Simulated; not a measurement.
# Ni2S2Tl, r2SCAN +U: a self-consistent calculation at fixed positions

Program: an electronic-structure code (development build), plane waves with its own PAW datasets. The cell is strained, with displaced atoms. It was generated, and needn't be a real material.

## Input

Lengths are in Å, energies in eV and positions fractional. Keys for the starting density, mixing and convergence are left out.

```yaml
crystal:
  lattice:
    - [0.203713, 3.701673, 0.080752]
    - [3.729146, 0.203713, 0.055878]
    - [1.872342, 1.816721, -5.920397]
  atoms:
    - { symbol: Ni, position: [0.728135, 0.204813, 0.516792], spin: 2.0 }
    - { symbol: Ni, position: [0.269625, 0.780433, 0.483303], spin: 2.0 }
    - { symbol: S, position: [0.362683, 0.326317, 0.263721] }
    - { symbol: S, position: [0.606919, 0.611887, 0.75987] }
    - { symbol: Tl, position: [0.9686, 0.03863, 0.019838] }
kpoints:
  mp_grid: { grid: [5, 5, 3], shift: [0.5, 0.5, 0.5] }
magnetization:
  spin_polarized: true
scf:
  occupations: { method: fermi_dirac }
hamiltonian:
  pseudopotentials: { kind: paw }
  xc: r2scan
  hubbard:
    projectors: all-electron-ortho-atomic
    sites: [{ species: Ni, l: d, u_eff: 4.13 }]
    double_counting: amf
basis:
  ecutwfc: 500
```

## Result

- Free energy: -24962.9604 eV per cell, -4992.5921 eV per atom (its zero depends on the PAW datasets)
- Energy extrapolated to zero smearing: -24962.9488 eV per cell
- Valence electrons: 61
- k-points at the start of the run: 38
- Spin: collinear
- Total spin moment of the cell: about 2.9 μB

Electrons near each atom are the smooth valence density's integral over a sphere (radii in Å: Ni 1.38, S 1.32, Tl 1.40). The spheres may overlap, only waves up to 11 Å⁻¹ are summed, and the values aren't ionic charges. The spin moments are the program's own, from other spheres that don't overlap.

| Atom | Electrons | Spin moment, μB |
|---|---|---|
| Ni 1 | 17.56 | 1.53 |
| Ni 2 | 17.83 | 0.99 |
| S 3 | 5.68 | 0.05 |
| S 4 | 5.50 | 0.08 |
| Tl 5 | 11.32 | 0.02 |

Long-wave Fourier components of the smooth valence density, as its integral over the cell times exp(-iG·r), in electrons:

| h k l | d, Å | Re | Im |
|---|---|---|---|
| 0 0 1 | 5.983 | -22.3 | -1.32 |
| 0 1 0 | 3.572 | 10.6 | -2.31 |
| 1 0 0 | 3.562 | -0.66 | 0.98 |
| 0 1 1 | 3.518 | -1.45 | -3.79 |
| 1 0 1 | 3.479 | 4.20 | 0.58 |
| 0 0 2 | 2.991 | 27.9 | -0.88 |
| 1 1 1 | 2.768 | -14.4 | -1.37 |
| 1 0 -1 | 2.764 | 15.2 | 2.64 |
| 0 1 -1 | 2.754 | 0.98 | -0.24 |
| 0 1 2 | 2.681 | 8.87 | -2.55 |
| 1 0 2 | 2.651 | 11.1 | -0.57 |
| 1 1 0 | 2.563 | 28.6 | 0.84 |
| 1 -1 0 | 2.483 | -15.7 | 2.84 |
| 1 1 2 | 2.464 | 29.5 | -0.31 |

This state isn't known to be the ground state.
